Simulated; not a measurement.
# Ba2CoO6W, a composed functional: a self-consistent calculation at fixed positions

Program: an electronic-structure code (development build), plane waves with its own PAW datasets. The cell is a slab in vacuum. It was generated, and needn't be a real material.

## Input

Lengths are in Å, energies in eV and positions fractional. Keys for the starting density, mixing and convergence are left out.

```yaml
crystal:
  lattice:
    - [5.567744, 0.0, 0.0]
    - [-2.64989, 4.786213, 0.0]
    - [0.0, 0.0, 13.227806]
  atoms:
    - { symbol: Ba, position: [0.719247, 0.288905, 0.025658] }
    - { symbol: Ba, position: [0.990173, 0.935838, 0.221186] }
    - { symbol: Co, position: [0.696521, 0.278711, 0.296199] }
    - { symbol: O, position: [0.189999, 0.754805, 0.048295] }
    - { symbol: O, position: [0.027735, 0.498433, 0.218115] }
    - { symbol: O, position: [0.521578, 0.463591, 0.216145] }
    - { symbol: O, position: [0.656497, 0.735017, 0.05267] }
    - { symbol: O, position: [0.191325, 0.277971, 0.05833] }
    - { symbol: O, position: [0.504263, 0.942576, 0.208382] }
    - { symbol: W, position: [0.361555, 0.613699, 0.139914] }
kpoints:
  mp_grid: { grid: [4, 4, 1], shift: [0.5, 0.5, 0.0] }
magnetization:
  spin_polarized: false
scf:
  occupations: { method: fermi_dirac }
  lower_state_search: "off"
hamiltonian:
  pseudopotentials: { kind: paw }
  xc: { exchange: rpw86, correlation: none }
basis:
  ecutwfc: 420
```

## Result

- Free energy: -30695.4342 eV per cell, -3069.5434 eV per atom (its zero depends on the PAW datasets)
- Energy extrapolated to zero smearing: -30695.2968 eV per cell
- Valence electrons: 87
- k-points at the start of the run: 8
- Spin: not polarised

Electrons near each atom are the smooth valence density's integral over a sphere (radii in Å: Ba 1.40, Co 1.39, O 0.95, W 1.40). The spheres may overlap, only waves up to 11 Å⁻¹ are summed, and the values aren't ionic charges.

| Atom | Electrons |
|---|---|
| Ba 1 | 7.34 |
| Ba 2 | 7.44 |
| Co 3 | 16.52 |
| O 4 | 5.67 |
| O 5 | 5.77 |
| O 6 | 5.85 |
| O 7 | 5.75 |
| O 8 | 5.68 |
| O 9 | 5.83 |
| W 10 | 14.05 |

Long-wave Fourier components of the smooth valence density, as its integral over the cell times exp(-iG·r), in electrons:

| h k l | d, Å | Re | Im |
|---|---|---|---|
| 0 0 1 | 13.228 | 35.6 | -60.1 |
| 0 0 2 | 6.614 | -16.9 | -26.3 |
| 1 0 0 | 4.871 | -11.0 | 6.75 |
| 0 1 0 | 4.786 | -13.1 | -5.07 |
| 1 -1 0 | 4.754 | -13.4 | 2.70 |
| 1 0 1 | 4.571 | 3.53 | 0.42 |
| 1 0 -1 | 4.571 | -10.0 | -17.2 |
| 0 1 1 | 4.501 | -11.8 | 17.8 |
| 0 1 -1 | 4.501 | -1.01 | -0.55 |
| 1 -1 1 | 4.474 | 2.94 | 19.8 |
| 1 -1 -1 | 4.474 | 1.62 | -2.20 |
| 0 0 3 | 4.409 | 3.57 | 5.89 |
| 1 0 2 | 3.922 | -11.1 | -5.61 |
| 1 0 -2 | 3.922 | 19.9 | -13.1 |

This state isn't known to be the ground state.
